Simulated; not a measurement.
# PdNd, r2SCAN: a self-consistent calculation at fixed positions

Program: an electronic-structure code (development build), plane waves with its own PAW datasets. The cell is a known structure type with other elements put in, at an estimated volume. It was generated, and needn't be a real material.

## Input

Lengths are in Å, energies in eV and positions fractional. Keys for the starting density, mixing and convergence are left out.

```yaml
crystal:
  lattice:
    - [3.529343, 0.0, 0.0]
    - [0.0, 3.529343, 0.0]
    - [0.0, 0.0, 3.529343]
  atoms:
    - { symbol: Pd, position: [0.0, 0.0, 0.0] }
    - { symbol: Nd, position: [0.5, 0.5, 0.5] }
kpoints:
  mp_grid: { grid: [5, 5, 5], shift: [0.0, 0.0, 0.0] }
magnetization:
  spin_polarized: false
scf:
  occupations: { method: fermi_dirac }
  lower_state_search: "off"
hamiltonian:
  pseudopotentials: { kind: paw }
  xc: r2scan
basis:
  ecutwfc: 500
```

## Result

- Free energy: -14329.5003 eV per cell, -7164.7502 eV per atom (its zero depends on the PAW datasets)
- Energy extrapolated to zero smearing: -14329.2913 eV per cell
- Valence electrons: 32
- k-points at the start of the run: 10
- Spin: not polarised

Electrons near each atom are the smooth valence density's integral over a sphere (radii in Å: Pd 1.40, Nd 1.40). The spheres may overlap, only waves up to 11 Å⁻¹ are summed, and the values aren't ionic charges.

| Atom | Electrons |
|---|---|
| Pd 1 | 17.36 |
| Nd 2 | 11.59 |

Long-wave Fourier components of the smooth valence density, as the integral over the cell of the density times exp(-iG·r), in electrons:

| h k l | d, Å | Re | Im |
|---|---|---|---|
| 0 0 1 | 3.529 | 5.29 | 0.00 |
| 0 1 0 | 3.529 | 5.29 | 0.00 |
| 1 0 0 | 3.529 | 5.29 | 0.00 |
| 0 1 1 | 2.496 | 14.8 | 0.00 |
| 0 1 -1 | 2.496 | 14.8 | 0.00 |
| 1 0 1 | 2.496 | 14.8 | 0.00 |
| 1 0 -1 | 2.496 | 14.8 | 0.00 |
| 1 1 0 | 2.496 | 14.8 | 0.00 |
| 1 -1 0 | 2.496 | 14.8 | 0.00 |
| 1 1 1 | 2.038 | 4.14 | 0.00 |
| 1 1 -1 | 2.038 | 4.14 | 0.00 |
| 1 -1 1 | 2.038 | 4.14 | 0.00 |
| 1 -1 -1 | 2.038 | 4.14 | 0.00 |
| 0 0 2 | 1.765 | 8.06 | 0.00 |

A later search on this cell and these settings reached a state 67 meV per atom lower, so the state above isn't the ground state. Spin polarisation was switched off, and a magnetic state may lie much lower.
